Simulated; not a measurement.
# Bi2Te6Ge2Sr, PBE: a self-consistent calculation at fixed positions

Program: an electronic-structure code (development build), plane waves with its own PAW datasets. The cell is a crystal's, with a point defect. It was generated, and needn't be a real material.

## Input

Lengths are in Å, energies in eV and positions fractional. Keys for the starting density, mixing and convergence are left out.

```yaml
crystal:
  lattice:
    - [2.077922, 3.550191, -0.093002]
    - [-2.069716, 3.545453, 0.000366]
    - [-0.453682, -2.623529, 20.414691]
  atoms:
    - { symbol: Bi, position: [0.064807, 0.998303, 0.002952] }
    - { symbol: Te, position: [0.970875, 0.218881, 0.258803] }
    - { symbol: Te, position: [0.34301, 0.324609, 0.087084] }
    - { symbol: Te, position: [0.598826, 0.654137, 0.927544] }
    - { symbol: Bi, position: [0.264894, 0.195112, 0.838526] }
    - { symbol: Te, position: [0.874691, 0.96111, 0.749421] }
    - { symbol: Te, position: [0.771443, 0.772297, 0.437515] }
    - { symbol: Ge, position: [0.74406, 0.692839, 0.175282] }
    - { symbol: Ge, position: [0.5173, 0.463553, 0.3437] }
    - { symbol: Te, position: [0.219869, 0.095398, 0.563518] }
    - { symbol: Sr, position: [0.583939, 0.510689, 0.659547] }
kpoints:
  mp_grid: { grid: [5, 5, 1], shift: [0.0, 0.0, 0.5] }
magnetization:
  spin_polarized: false
scf:
  occupations: { method: fermi_dirac }
  lower_state_search: "off"
hamiltonian:
  pseudopotentials: { kind: paw }
  xc: pbe
basis:
  ecutwfc: 420
```

## Result

- Free energy: -78803.4526 eV per cell, -7163.9502 eV per atom (its zero depends on the PAW datasets)
- Energy extrapolated to zero smearing: -78803.3689 eV per cell
- Valence electrons: 164
- k-points at the start of the run: 13
- Spin: not polarised

Electrons near each atom are the smooth valence density's integral over a sphere (radii in Å: Bi 1.40, Te 1.40, Ge 1.40, Sr 1.40). The spheres may overlap, only waves up to 11 Å⁻¹ are summed, and the values aren't ionic charges.

| Atom | Electrons |
|---|---|
| Bi 1 | 13.14 |
| Te 2 | 14.25 |
| Te 3 | 14.26 |
| Te 4 | 14.43 |
| Bi 5 | 12.98 |
| Te 6 | 14.38 |
| Te 7 | 13.99 |
| Ge 8 | 12.81 |
| Ge 9 | 12.80 |
| Te 10 | 14.13 |
| Sr 11 | 8.28 |

Long-wave Fourier components of the smooth valence density, as its integral over the cell times exp(-iG·r), in electrons:

| h k l | d, Å | Re | Im |
|---|---|---|---|
| 0 0 1 | 20.363 | 13.4 | -4.54 |
| 0 0 2 | 10.182 | -1.75 | 5.17 |
| 0 0 3 | 6.788 | 1.92 | 0.93 |
| 0 0 4 | 5.091 | 2.26 | -2.37 |
| 0 0 5 | 4.073 | 5.44 | 6.90 |
| 1 0 -1 | 3.578 | -11.2 | -8.75 |
| 0 1 0 | 3.575 | 4.92 | -4.96 |
| 1 0 0 | 3.564 | -1.09 | 8.44 |
| 1 1 -1 | 3.546 | 2.33 | -2.98 |
| 0 1 -1 | 3.542 | 0.21 | -23.3 |
| 1 1 0 | 3.513 | -5.66 | -20.6 |
| 0 1 1 | 3.502 | -3.02 | 17.8 |
| 1 0 -2 | 3.485 | 1.39 | -9.94 |
| 1 1 -2 | 3.475 | -13.2 | -11.4 |

This state isn't known to be the ground state.
